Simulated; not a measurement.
# S8Os2P2Na2, r2SCAN: a self-consistent calculation at fixed positions

Program: an electronic-structure code (development build), plane waves with its own PAW datasets. The cell is a known structure type with other elements put in, at an estimated volume. It was generated, and needn't be a real material.

## Input

Lengths are in Å, energies in eV and positions fractional. Keys for the starting density, mixing and convergence are left out.

```yaml
crystal:
  lattice:
    - [0.0, 7.370389, 0.0]
    - [7.370389, 0.0, 0.0]
    - [3.685195, 3.685195, -6.168114]
  atoms:
    - { symbol: S, position: [0.29176, 0.491, 0.71724] }
    - { symbol: S, position: [0.491, 0.991, 0.71724] }
    - { symbol: S, position: [0.991, 0.79176, 0.71724] }
    - { symbol: S, position: [0.79176, 0.29176, 0.71724] }
    - { symbol: S, position: [0.20824, 0.70824, 0.28276] }
    - { symbol: S, position: [0.009, 0.20824, 0.28276] }
    - { symbol: S, position: [0.509, 0.009, 0.28276] }
    - { symbol: S, position: [0.70824, 0.509, 0.28276] }
    - { symbol: Os, position: [0.0, 0.5, 0.0] }
    - { symbol: Os, position: [0.5, 0.0, 0.0] }
    - { symbol: P, position: [0.25, 0.75, 0.5] }
    - { symbol: P, position: [0.75, 0.25, 0.5] }
    - { symbol: Na, position: [0.25, 0.25, 0.5] }
    - { symbol: Na, position: [0.75, 0.75, 0.5] }
kpoints:
  mp_grid: { grid: [3, 3, 3], shift: [0.0, 0.0, 0.5] }
magnetization:
  spin_polarized: false
scf:
  occupations: { method: fermi_dirac }
  lower_state_search: "off"
hamiltonian:
  pseudopotentials: { kind: paw }
  xc: r2scan
basis:
  ecutwfc: 500
```

## Result

- Free energy: -34540.8255 eV per cell, -2467.2018 eV per atom (its zero depends on the PAW datasets)
- Energy extrapolated to zero smearing: -34540.6216 eV per cell
- Valence electrons: 108
- k-points at the start of the run: 6
- Spin: not polarised

Electrons near each atom are the smooth valence density's integral over a sphere (radii in Å: S 1.32, Os 1.40, P 1.39, Na 1.40). The spheres may overlap, only waves up to 11 Å⁻¹ are summed, and the values aren't ionic charges.

| Atom | Electrons |
|---|---|
| S 1 | 5.53 |
| S 2 | 5.53 |
| S 3 | 5.53 |
| S 4 | 5.53 |
| S 5 | 5.53 |
| S 6 | 5.53 |
| S 7 | 5.53 |
| S 8 | 5.53 |
| Os 9 | 14.88 |
| Os 10 | 14.88 |
| P 11 | 5.55 |
| P 12 | 5.55 |
| Na 13 | 8.16 |
| Na 14 | 8.16 |

Long-wave Fourier components of the smooth valence density, as its integral over the cell times exp(-iG·r), in electrons:

| h k l | d, Å | Re | Im |
|---|---|---|---|
| 0 0 1 | 6.168 | -4.05 | 0.00 |
| 1 1 1 | 5.212 | -29.8 | 0.00 |
| 1 -1 0 | 5.212 | -29.8 | 0.00 |
| 1 -1 -1 | 3.981 | -30.1 | 0.00 |
| 1 1 0 | 3.981 | -30.1 | 0.00 |
| 1 -1 1 | 3.981 | -30.1 | 0.00 |
| 1 1 2 | 3.981 | -30.1 | 0.00 |
| 0 2 1 | 3.685 | 32.0 | 0.00 |
| 2 0 1 | 3.685 | 32.0 | 0.00 |
| 1 2 1 | 3.184 | 10.9 | 0.00 |
| 1 2 2 | 3.184 | 10.9 | 0.00 |
| 1 -2 0 | 3.184 | -10.9 | 0.00 |
| 1 -2 -1 | 3.184 | -10.9 | 0.00 |
| 2 1 1 | 3.184 | -10.9 | 0.00 |

This state isn't known to be the ground state.
